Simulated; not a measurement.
# Ni2Ge2Sc, PBE: a self-consistent calculation at fixed positions

Program: an electronic-structure code (development build), plane waves with its own PAW datasets. The cell is a known structure type with other elements put in, then strained and with its atoms displaced. It was generated, and needn't be a real material.

## Input

Lengths are in Å, energies in eV and positions fractional. Keys for the starting density, mixing and convergence are left out.

```yaml
crystal:
  lattice:
    - [0.02906, 4.014929, -0.086315]
    - [3.958632, 0.02906, -0.021459]
    - [2.02093, 2.130934, -5.229045]
  atoms:
    - { symbol: Ni, position: [0.743846, 0.219211, 0.516635] }
    - { symbol: Ni, position: [0.269934, 0.747051, 0.474192] }
    - { symbol: Ge, position: [0.389782, 0.408307, 0.217511] }
    - { symbol: Ge, position: [0.593011, 0.650194, 0.777483] }
    - { symbol: Sc, position: [0.984733, 0.054065, 0.985125] }
kpoints:
  mp_grid: { grid: [5, 5, 4], shift: [0.5, 0.0, 0.0] }
magnetization:
  spin_polarized: false
scf:
  occupations: { method: fermi_dirac }
  lower_state_search: "off"
hamiltonian:
  pseudopotentials: { kind: paw }
  xc: pbe
basis:
  ecutwfc: 420
```

## Result

- Free energy: -22407.3786 eV per cell, -4481.4757 eV per atom (its zero depends on the PAW datasets)
- Energy extrapolated to zero smearing: -22407.3163 eV per cell
- Valence electrons: 75
- k-points at the start of the run: 51
- Spin: not polarised

Electrons near each atom are the smooth valence density's integral over a sphere (radii in Å: Ni 1.38, Ge 1.40, Sc 1.40). The spheres may overlap, only waves up to 11 Å⁻¹ are summed, and the values aren't ionic charges.

| Atom | Electrons |
|---|---|
| Ni 1 | 17.68 |
| Ni 2 | 17.62 |
| Ge 3 | 13.27 |
| Ge 4 | 13.33 |
| Sc 5 | 9.38 |

Long-wave Fourier components of the smooth valence density, as its integral over the cell times exp(-iG·r), in electrons:

| h k l | d, Å | Re | Im |
|---|---|---|---|
| 0 0 1 | 5.171 | -18.9 | -0.03 |
| 1 0 1 | 3.795 | -10.2 | 0.33 |
| 0 1 1 | 3.709 | -8.78 | 1.30 |
| 1 0 0 | 3.688 | -12.4 | -0.11 |
| 0 1 0 | 3.684 | -5.82 | 0.66 |
| 1 1 1 | 2.838 | -1.87 | -5.48 |
| 1 -1 0 | 2.798 | -2.79 | 10.8 |
| 1 0 2 | 2.671 | 19.6 | 2.47 |
| 0 1 2 | 2.613 | 8.32 | -2.74 |
| 0 1 -1 | 2.587 | 8.73 | -4.65 |
| 0 0 2 | 2.586 | 13.1 | 1.90 |
| 1 0 -1 | 2.562 | 18.3 | -0.08 |
| 1 1 2 | 2.528 | 33.3 | 2.33 |
| 1 -1 1 | 2.484 | 29.7 | -0.02 |

This state isn't known to be the ground state.
